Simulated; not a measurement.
# Sr3As3Na3, PBE: a self-consistent calculation at fixed positions

Program: an electronic-structure code (development build), plane waves with its own PAW datasets. The cell is strained, with displaced atoms. It was generated, and needn't be a real material.

## Input

Lengths are in Å, energies in eV and positions fractional. Keys for the starting density, mixing and convergence are left out.

```yaml
crystal:
  lattice:
    - [3.735403, 6.662281, 0.058657]
    - [-3.84497, 6.72554, 0.201284]
    - [-0.083528, 0.087892, 4.602198]
  atoms:
    - { symbol: Sr, position: [0.58438, 0.415313, 0.455742] }
    - { symbol: Sr, position: [0.449312, 0.000514, 0.512675] }
    - { symbol: Sr, position: [0.003912, 0.574703, 0.517184] }
    - { symbol: As, position: [0.986097, 0.007313, 0.520576] }
    - { symbol: As, position: [0.332115, 0.332549, 0.997785] }
    - { symbol: As, position: [0.712518, 0.648911, 0.985689] }
    - { symbol: Na, position: [0.234412, 0.767219, 0.000108] }
    - { symbol: Na, position: [0.760882, 0.012658, 0.027287] }
    - { symbol: Na, position: [0.985361, 0.217589, 0.995017] }
kpoints:
  mp_grid: { grid: [3, 3, 4], shift: [0.0, 0.0, 0.5] }
magnetization:
  spin_polarized: false
scf:
  occupations: { method: fermi_dirac, width: 0.0553 }
  lower_state_search: "off"
hamiltonian:
  pseudopotentials: { kind: paw }
  xc: pbe
basis:
  ecutwfc: 420
```

## Result

- Free energy: -29667.5261 eV per cell, -3296.3918 eV per atom (its zero depends on the PAW datasets)
- Energy extrapolated to zero smearing: -29667.5261 eV per cell
- Valence electrons: 102
- k-points at the start of the run: 18
- Spin: not polarised

Electrons near each atom are the smooth valence density's integral over a sphere (radii in Å: Sr 1.40, As 1.40, Na 1.40). The spheres may overlap, only waves up to 11 Å⁻¹ are summed, and the values aren't ionic charges.

| Atom | Electrons |
|---|---|
| Sr 1 | 8.06 |
| Sr 2 | 8.03 |
| Sr 3 | 8.09 |
| As 4 | 14.10 |
| As 5 | 14.08 |
| As 6 | 14.09 |
| Na 7 | 8.36 |
| Na 8 | 8.44 |
| Na 9 | 8.43 |

Long-wave Fourier components of the smooth valence density, as the integral over the cell of the density times exp(-iG·r), in electrons:

| h k l | d, Å | Re | Im |
|---|---|---|---|
| 1 1 0 | 6.690 | 2.88 | 3.45 |
| 0 1 0 | 6.636 | 3.34 | -2.53 |
| 1 0 0 | 6.549 | 6.70 | 4.80 |
| 0 0 1 | 4.597 | 15.7 | 1.30 |
| 0 1 1 | 3.872 | -12.4 | 0.47 |
| 1 2 0 | 3.869 | 24.1 | 0.44 |
| 1 1 1 | 3.858 | -7.76 | -2.27 |
| 2 1 0 | 3.817 | 24.7 | -6.49 |
| 1 -1 0 | 3.788 | 19.6 | 0.49 |
| 1 0 -1 | 3.786 | -8.20 | -3.05 |
| 1 0 1 | 3.740 | -5.83 | 2.69 |
| 1 1 -1 | 3.723 | -11.3 | 1.70 |
| 0 1 -1 | 3.692 | -8.84 | -1.32 |
| 2 2 0 | 3.345 | 10.6 | -1.19 |

This state isn't known to be the ground state.
